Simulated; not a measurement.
# SLu, a composed functional: a self-consistent calculation at fixed positions

Program: an electronic-structure code (development build), plane waves with its own PAW datasets. The cell matches entry 1537658 of the Crystallography Open Database, at 0.993 times its volume per atom.

## Input

Lengths are in Å, energies in eV and positions fractional. Keys for the starting density, mixing and convergence are left out.

```yaml
crystal:
  lattice:
    - [0.0, 2.66782428, 2.66782428]
    - [2.66782428, 0.0, 2.66782428]
    - [2.66782428, 2.66782428, 0.0]
  atoms:
    - { symbol: S, position: [0.5, 0.5, 0.5] }
    - { symbol: Lu, position: [0.0, 0.0, 0.0] }
kpoints:
  mp_grid: { grid: [6, 6, 6], shift: [0.0, 0.0, 0.0] }
magnetization:
  spin_polarized: false
scf:
  occupations: { method: fermi_dirac, width: 0.0682 }
  lower_state_search: "off"
hamiltonian:
  pseudopotentials: { kind: paw }
  xc: { exchange: { rpw86: 0.4, slater: 0.6 }, correlation: lda }
basis:
  ecutwfc: 420
```

## Result

- Free energy: -15548.6631 eV per cell, -7774.3316 eV per atom (its zero depends on the PAW datasets)
- Energy extrapolated to zero smearing: -15548.6603 eV per cell
- Valence electrons: 31
- k-points at the start of the run: 16
- Spin: not polarised

Electrons near each atom are the smooth valence density's integral over a sphere (radii in Å: S 1.32, Lu 1.40). The spheres may overlap, only waves up to 11 Å⁻¹ are summed, and the values aren't ionic charges.

| Atom | Electrons |
|---|---|
| S 1 | 5.63 |
| Lu 2 | 23.08 |

Long-wave Fourier components of the smooth valence density, as its integral over the cell times exp(-iG·r), in electrons:

| h k l | d, Å | Re | Im |
|---|---|---|---|
| 0 0 1 | 3.080 | 14.7 | 0.00 |
| 0 1 0 | 3.080 | 14.7 | 0.00 |
| 1 0 0 | 3.080 | 14.7 | 0.00 |
| 1 1 1 | 3.080 | 14.7 | 0.00 |
| 0 1 1 | 2.668 | 18.1 | 0.00 |
| 1 0 1 | 2.668 | 18.1 | 0.00 |
| 1 1 0 | 2.668 | 18.1 | 0.00 |
| 0 1 -1 | 1.886 | 12.4 | 0.00 |
| 1 0 -1 | 1.886 | 12.4 | 0.00 |
| 1 1 2 | 1.886 | 12.4 | 0.00 |
| 1 -1 0 | 1.886 | 12.4 | 0.00 |
| 1 2 1 | 1.886 | 12.4 | 0.00 |
| 2 1 1 | 1.886 | 12.4 | 0.00 |
| 0 1 2 | 1.609 | 9.46 | 0.00 |

This state isn't known to be the ground state.
